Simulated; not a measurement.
# SnI4Nd2Ge6Cr2, PBE: a self-consistent calculation at fixed positions

Program: an electronic-structure code (development build), plane waves with its own PAW datasets. The cell is a stack of two films. It was generated, and needn't be a real material.

## Input

Lengths are in Å, energies in eV and positions fractional. Keys for the starting density, mixing and convergence are left out.

```yaml
crystal:
  lattice:
    - [6.017811, 0.125815, -0.07981]
    - [0.121346, 5.67411, 0.1617]
    - [-0.161553, 0.339372, 12.19727]
  atoms:
    - { symbol: Sn, position: [0.288491, 0.998421, 0.255907] }
    - { symbol: I, position: [0.549394, 0.244538, 0.387217] }
    - { symbol: I, position: [0.02901, 0.760638, 0.387595] }
    - { symbol: I, position: [0.543497, 0.7529, 0.133799] }
    - { symbol: I, position: [0.035044, 0.239037, 0.137028] }
    - { symbol: Nd, position: [0.485652, 0.628038, 0.888594] }
    - { symbol: Nd, position: [0.515128, 0.144011, 0.613546] }
    - { symbol: Ge, position: [0.298471, 0.134498, 0.83377] }
    - { symbol: Ge, position: [0.306331, 0.65037, 0.67057] }
    - { symbol: Ge, position: [0.006512, 0.135688, 0.596608] }
    - { symbol: Ge, position: [0.705261, 0.638402, 0.671235] }
    - { symbol: Ge, position: [0.716114, 0.142018, 0.820363] }
    - { symbol: Ge, position: [0.008319, 0.6476, 0.917494] }
    - { symbol: Cr, position: [0.001151, 0.892365, 0.744029] }
    - { symbol: Cr, position: [0.015377, 0.40449, 0.751004] }
kpoints:
  mp_grid: { grid: [3, 3, 2], shift: [0.0, 0.5, 0.0] }
magnetization:
  spin_polarized: false
scf:
  occupations: { method: fermi_dirac }
  lower_state_search: "off"
hamiltonian:
  pseudopotentials: { kind: paw }
  xc: pbe
basis:
  ecutwfc: 420
```

## Result

- Free energy: -83260.4465 eV per cell, -5550.6964 eV per atom (its zero depends on the PAW datasets)
- Energy extrapolated to zero smearing: -83259.7910 eV per cell
- Valence electrons: 222
- k-points at the start of the run: 10
- Spin: not polarised

Electrons near each atom are the smooth valence density's integral over a sphere (radii in Å: Sn 1.40, I 1.40, Nd 1.40, Ge 1.40, Cr 1.40). The spheres may overlap, only waves up to 11 Å⁻¹ are summed, and the values aren't ionic charges.

| Atom | Electrons |
|---|---|
| Sn 1 | 12.57 |
| I 2 | 15.20 |
| I 3 | 15.13 |
| I 4 | 15.17 |
| I 5 | 15.22 |
| Nd 6 | 11.61 |
| Nd 7 | 11.71 |
| Ge 8 | 13.02 |
| Ge 9 | 13.10 |
| Ge 10 | 13.04 |
| Ge 11 | 13.10 |
| Ge 12 | 13.06 |
| Ge 13 | 12.85 |
| Cr 14 | 13.80 |
| Cr 15 | 13.65 |

Long-wave Fourier components of the smooth valence density, as its integral over the cell times exp(-iG·r), in electrons:

| h k l | d, Å | Re | Im |
|---|---|---|---|
| 0 0 1 | 12.179 | -3.80 | 47.6 |
| 0 0 2 | 6.090 | -49.8 | -1.40 |
| 1 0 0 | 6.012 | 11.5 | -10.8 |
| 0 1 0 | 5.663 | 14.4 | 1.38 |
| 1 0 -1 | 5.453 | 9.02 | -16.3 |
| 1 0 1 | 5.331 | -8.03 | 10.5 |
| 0 1 1 | 5.251 | -10.3 | -2.24 |
| 0 1 -1 | 5.027 | -9.45 | 22.1 |
| 1 0 -2 | 4.340 | -9.15 | 9.27 |
| 0 1 2 | 4.271 | -11.0 | 0.64 |
| 1 0 2 | 4.219 | -3.67 | 8.57 |
| 1 1 0 | 4.215 | 1.82 | -8.36 |
| 0 0 3 | 4.060 | -2.02 | -14.7 |
| 1 -1 0 | 4.036 | -1.67 | -9.31 |

This state isn't known to be the ground state.
